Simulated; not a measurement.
# O4ClBi2Gd, PBE: a self-consistent calculation at fixed positions

Program: an electronic-structure code (development build), plane waves with its own PAW datasets. The cell is a known structure type with other elements put in, then strained and with its atoms displaced. It was generated, and needn't be a real material.

## Input

Lengths are in Å, energies in eV and positions fractional. Keys for the starting density, mixing and convergence are left out.

```yaml
crystal:
  lattice:
    - [4.022341, 0.093751, 0.126263]
    - [0.093751, 3.964761, -0.089489]
    - [0.291243, -0.206418, 8.837491]
  atoms:
    - { symbol: O, position: [0.504367, 0.987356, 0.856234] }
    - { symbol: O, position: [0.011754, 0.50304, 0.851181] }
    - { symbol: O, position: [0.442126, 0.975467, 0.18028] }
    - { symbol: O, position: [0.972431, 0.509385, 0.140341] }
    - { symbol: Cl, position: [0.015357, 0.979903, 0.511542] }
    - { symbol: Bi, position: [0.479628, 0.500356, 0.711168] }
    - { symbol: Bi, position: [0.50226, 0.474884, 0.24738] }
    - { symbol: Gd, position: [0.975776, 0.948064, 0.007068] }
kpoints:
  mp_grid: { grid: [5, 5, 2], shift: [0.0, 0.5, 0.5] }
magnetization:
  spin_polarized: false
scf:
  occupations: { method: fermi_dirac }
  lower_state_search: "off"
hamiltonian:
  pseudopotentials: { kind: paw }
  xc: pbe
basis:
  ecutwfc: 420
```

## Result

- Free energy: -37471.2382 eV per cell, -4683.9048 eV per atom (its zero depends on the PAW datasets)
- Energy extrapolated to zero smearing: -37470.8776 eV per cell
- Valence electrons: 79
- k-points at the start of the run: 25
- Spin: not polarised

Electrons near each atom are the smooth valence density's integral over a sphere (radii in Å: O 0.95, Cl 1.28, Bi 1.40, Gd 1.40). The spheres may overlap, only waves up to 11 Å⁻¹ are summed, and the values aren't ionic charges.

| Atom | Electrons |
|---|---|
| O 1 | 5.61 |
| O 2 | 5.65 |
| O 3 | 5.75 |
| O 4 | 5.75 |
| Cl 5 | 6.17 |
| Bi 6 | 12.59 |
| Bi 7 | 12.96 |
| Gd 8 | 15.98 |

Long-wave Fourier components of the smooth valence density, as its integral over the cell times exp(-iG·r), in electrons:

| h k l | d, Å | Re | Im |
|---|---|---|---|
| 0 0 1 | 8.816 | 20.3 | -1.14 |
| 0 0 2 | 4.408 | -8.67 | -6.21 |
| 1 0 0 | 4.012 | -2.02 | -0.85 |
| 0 1 0 | 3.958 | -2.78 | 4.78 |
| 1 0 1 | 3.746 | 11.5 | 2.98 |
| 0 1 -1 | 3.678 | 9.17 | 4.90 |
| 1 0 -1 | 3.564 | 10.1 | 1.49 |
| 0 1 1 | 3.548 | 7.46 | 3.33 |
| 1 0 2 | 3.070 | 30.2 | 4.27 |
| 0 1 -2 | 3.018 | 25.8 | 0.86 |
| 0 0 3 | 2.939 | -4.77 | 3.74 |
| 1 1 0 | 2.890 | 10.2 | 4.30 |
| 0 1 2 | 2.877 | 25.9 | 7.64 |
| 1 0 -2 | 2.874 | 29.4 | 1.73 |

This state isn't known to be the ground state.
